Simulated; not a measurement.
# Hg2I2Br2O2, r2SCAN: a self-consistent calculation at fixed positions

Program: an electronic-structure code (development build), plane waves with its own PAW datasets. The cell is a known structure type with other elements put in, at an estimated volume. It was generated, and needn't be a real material.

## Input

Lengths are in Å, energies in eV and positions fractional. Keys for the starting density, mixing and convergence are left out.

```yaml
crystal:
  lattice:
    - [4.261986, 0.0, 0.0]
    - [0.0, 4.261986, 0.0]
    - [0.0, 0.0, 11.851341]
  atoms:
    - { symbol: Hg, position: [0.25, 0.25, 0.8912] }
    - { symbol: Hg, position: [0.75, 0.75, 0.1088] }
    - { symbol: I, position: [0.25, 0.25, 0.3447] }
    - { symbol: I, position: [0.75, 0.75, 0.6553] }
    - { symbol: Br, position: [0.25, 0.25, 0.596] }
    - { symbol: Br, position: [0.75, 0.75, 0.404] }
    - { symbol: O, position: [0.75, 0.25, 0.0] }
    - { symbol: O, position: [0.25, 0.75, 0.0] }
kpoints:
  mp_grid: { grid: [4, 4, 2], shift: [0.0, 0.0, 0.0] }
magnetization:
  spin_polarized: false
scf:
  occupations: { method: fermi_dirac, width: 0.0552 }
  lower_state_search: "off"
hamiltonian:
  pseudopotentials: { kind: paw }
  xc: r2scan
basis:
  ecutwfc: 500
```

## Result

- Free energy: -49425.0063 eV per cell, -6178.1258 eV per atom (its zero depends on the PAW datasets)
- Energy extrapolated to zero smearing: -49424.9470 eV per cell
- Valence electrons: 100
- k-points at the start of the run: 12
- Spin: not polarised

Electrons near each atom are the smooth valence density's integral over a sphere (radii in Å: Hg 1.40, I 1.40, Br 1.40, O 0.95). The spheres may overlap, only waves up to 11 Å⁻¹ are summed, and the values aren't ionic charges.

| Atom | Electrons |
|---|---|
| Hg 1 | 18.25 |
| Hg 2 | 18.25 |
| I 3 | 14.93 |
| I 4 | 14.93 |
| Br 5 | 5.96 |
| Br 6 | 5.96 |
| O 7 | 5.37 |
| O 8 | 5.37 |

Long-wave Fourier components of the smooth valence density, as its integral over the cell times exp(-iG·r), in electrons:

| h k l | d, Å | Re | Im |
|---|---|---|---|
| 0 0 1 | 11.851 | 12.6 | 0.00 |
| 0 0 2 | 5.926 | 11.5 | 0.00 |
| 0 1 1 | 4.011 | 3.35 | 0.00 |
| 0 1 -1 | 4.011 | -3.35 | 0.00 |
| 1 0 1 | 4.011 | 3.35 | 0.00 |
| 1 0 -1 | 4.011 | -3.35 | 0.00 |
| 0 0 3 | 3.950 | 22.3 | 0.00 |
| 0 1 2 | 3.460 | 41.3 | 0.00 |
| 0 1 -2 | 3.460 | -41.3 | 0.00 |
| 1 0 2 | 3.460 | 41.3 | 0.00 |
| 1 0 -2 | 3.460 | -41.3 | 0.00 |
| 1 1 0 | 3.014 | -42.1 | 0.00 |
| 1 -1 0 | 3.014 | 42.1 | 0.00 |
| 0 0 4 | 2.963 | -32.5 | 0.00 |

This state isn't known to be the ground state.
